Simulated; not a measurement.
# N2Pt2H8, r2SCAN: a self-consistent calculation at fixed positions

Program: an electronic-structure code (development build), plane waves with its own PAW datasets. The cell is a known structure type with other elements put in, at an estimated volume. It was generated, and needn't be a real material.

## Input

Lengths are in Å, energies in eV and positions fractional. Keys for the starting density, mixing and convergence are left out.

```yaml
crystal:
  lattice:
    - [5.251596, 0.0, 0.0]
    - [0.0, 5.251596, 0.0]
    - [0.0, 0.0, 3.728219]
  atoms:
    - { symbol: "N", position: [0.0, 0.0, 0.0] }
    - { symbol: "N", position: [0.5, 0.5, 0.0] }
    - { symbol: Pt, position: [0.0, 0.5, 0.47] }
    - { symbol: Pt, position: [0.5, 0.0, 0.53] }
    - { symbol: H, position: [0.0, 0.147, 0.147] }
    - { symbol: H, position: [0.353, 0.5, 0.147] }
    - { symbol: H, position: [0.0, 0.853, 0.147] }
    - { symbol: H, position: [0.647, 0.5, 0.147] }
    - { symbol: H, position: [0.5, 0.353, 0.853] }
    - { symbol: H, position: [0.853, 0.0, 0.853] }
    - { symbol: H, position: [0.5, 0.647, 0.853] }
    - { symbol: H, position: [0.147, 0.0, 0.853] }
kpoints:
  mp_grid: { grid: [4, 4, 5], shift: [0.0, 0.0, 0.5] }
magnetization:
  spin_polarized: false
scf:
  occupations: { method: fermi_dirac }
  lower_state_search: "off"
hamiltonian:
  pseudopotentials: { kind: paw }
  xc: r2scan
basis:
  ecutwfc: 500
```

## Result

- Free energy: -25966.1567 eV per cell, -2163.8464 eV per atom (its zero depends on the PAW datasets)
- Energy extrapolated to zero smearing: -25966.1198 eV per cell
- Valence electrons: 54
- k-points at the start of the run: 18
- Spin: not polarised

Electrons near each atom are the smooth valence density's integral over a sphere (radii in Å: N 1.02, Pt 1.40, H 0.66). The spheres may overlap, only waves up to 11 Å⁻¹ are summed, and the values aren't ionic charges.

| Atom | Electrons |
|---|---|
| N 1 | 5.99 |
| N 2 | 5.99 |
| Pt 3 | 16.81 |
| Pt 4 | 16.81 |
| H 5 | 1.11 |
| H 6 | 1.11 |
| H 7 | 1.11 |
| H 8 | 1.11 |
| H 9 | 1.11 |
| H 10 | 1.11 |
| H 11 | 1.11 |
| H 12 | 1.11 |

Long-wave Fourier components of the smooth valence density, as its integral over the cell times exp(-iG·r), in electrons:

| h k l | d, Å | Re | Im |
|---|---|---|---|
| 0 0 1 | 3.728 | -14.4 | 0.00 |
| 1 1 0 | 3.713 | -14.9 | 0.00 |
| 1 -1 0 | 3.713 | -14.9 | 0.00 |
| 0 1 1 | 3.040 | 0.00 | 4.94 |
| 0 1 -1 | 3.040 | 0.00 | -4.94 |
| 1 0 1 | 3.040 | 0.00 | -4.94 |
| 1 0 -1 | 3.040 | 0.00 | 4.94 |
| 1 1 1 | 2.631 | 26.5 | 0.00 |
| 1 1 -1 | 2.631 | 26.5 | 0.00 |
| 1 -1 1 | 2.631 | 26.5 | 0.00 |
| 1 -1 -1 | 2.631 | 26.5 | 0.00 |
| 0 2 0 | 2.626 | 26.8 | 0.00 |
| 2 0 0 | 2.626 | 26.8 | 0.00 |
| 0 2 1 | 2.147 | -8.48 | 0.00 |

This state isn't known to be the ground state.
